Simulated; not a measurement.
# Zn3Sb2, a composed functional: a self-consistent calculation at fixed positions

Program: an electronic-structure code (development build), plane waves with its own PAW datasets. The cell is a known structure type with other elements put in, at an estimated volume, with no exact symmetry. It was generated, and needn't be a real material.

## Input

Lengths are in Å, energies in eV and positions fractional. Keys for the starting density, mixing and convergence are left out.

```yaml
crystal:
  lattice:
    - [4.60722003, -0.00077667, 0.00026861]
    - [-2.30428205, 3.99041804, 0.00046077]
    - [0.00042455, 0.00108653, 7.28381711]
  atoms:
    - { symbol: Zn, position: [0.3584, 0.705732, 0.639313] }
    - { symbol: Zn, position: [0.674737, 0.331917, 0.384994] }
    - { symbol: Sb, position: [0.298778, 0.662198, 0.223845] }
    - { symbol: Sb, position: [0.664942, 0.34961, 0.765433] }
    - { symbol: Zn, position: [0.994957, 0.012113, 0.016844] }
kpoints:
  mp_grid: { grid: [5, 5, 3], shift: [0.0, 0.0, 0.5] }
magnetization:
  spin_polarized: false
scf:
  occupations: { method: fermi_dirac, width: 0.0193 }
  lower_state_search: "off"
hamiltonian:
  pseudopotentials: { kind: paw }
  xc: { exchange: slater, correlation: lda }
basis:
  ecutwfc: 420
```

## Result

- Free energy: -22408.7951 eV per cell, -4481.7590 eV per atom (its zero depends on the PAW datasets)
- Energy extrapolated to zero smearing: -22408.7927 eV per cell
- Valence electrons: 66
- k-points at the start of the run: 38
- Spin: not polarised

Electrons near each atom are the smooth valence density's integral over a sphere (radii in Å: Zn 1.40, Sb 1.40). The spheres may overlap, only waves up to 11 Å⁻¹ are summed, and the values aren't ionic charges.

| Atom | Electrons |
|---|---|
| Zn 1 | 11.03 |
| Zn 2 | 11.03 |
| Sb 3 | 13.03 |
| Sb 4 | 13.06 |
| Zn 5 | 10.87 |

Long-wave Fourier components of the smooth valence density, as its integral over the cell times exp(-iG·r), in electrons:

| h k l | d, Å | Re | Im |
|---|---|---|---|
| 0 0 1 | 7.284 | -0.90 | 0.13 |
| 1 -1 0 | 3.991 | -12.7 | -0.87 |
| 0 1 0 | 3.990 | -9.83 | 0.58 |
| 1 0 0 | 3.989 | -9.61 | 0.39 |
| 0 0 2 | 3.642 | -11.2 | -3.23 |
| 0 1 1 | 3.500 | 16.9 | -0.32 |
| 1 -1 -1 | 3.500 | 8.70 | 1.43 |
| 1 -1 1 | 3.500 | 20.5 | 3.06 |
| 1 0 1 | 3.499 | 7.67 | -6.72 |
| 0 1 -1 | 3.499 | 8.12 | 0.84 |
| 1 0 -1 | 3.499 | 21.9 | 2.74 |
| 0 1 2 | 2.690 | 33.7 | -5.84 |
| 1 -1 -2 | 2.690 | -0.36 | 0.75 |
| 1 0 2 | 2.690 | -2.28 | 2.35 |

This state isn't known to be the ground state.
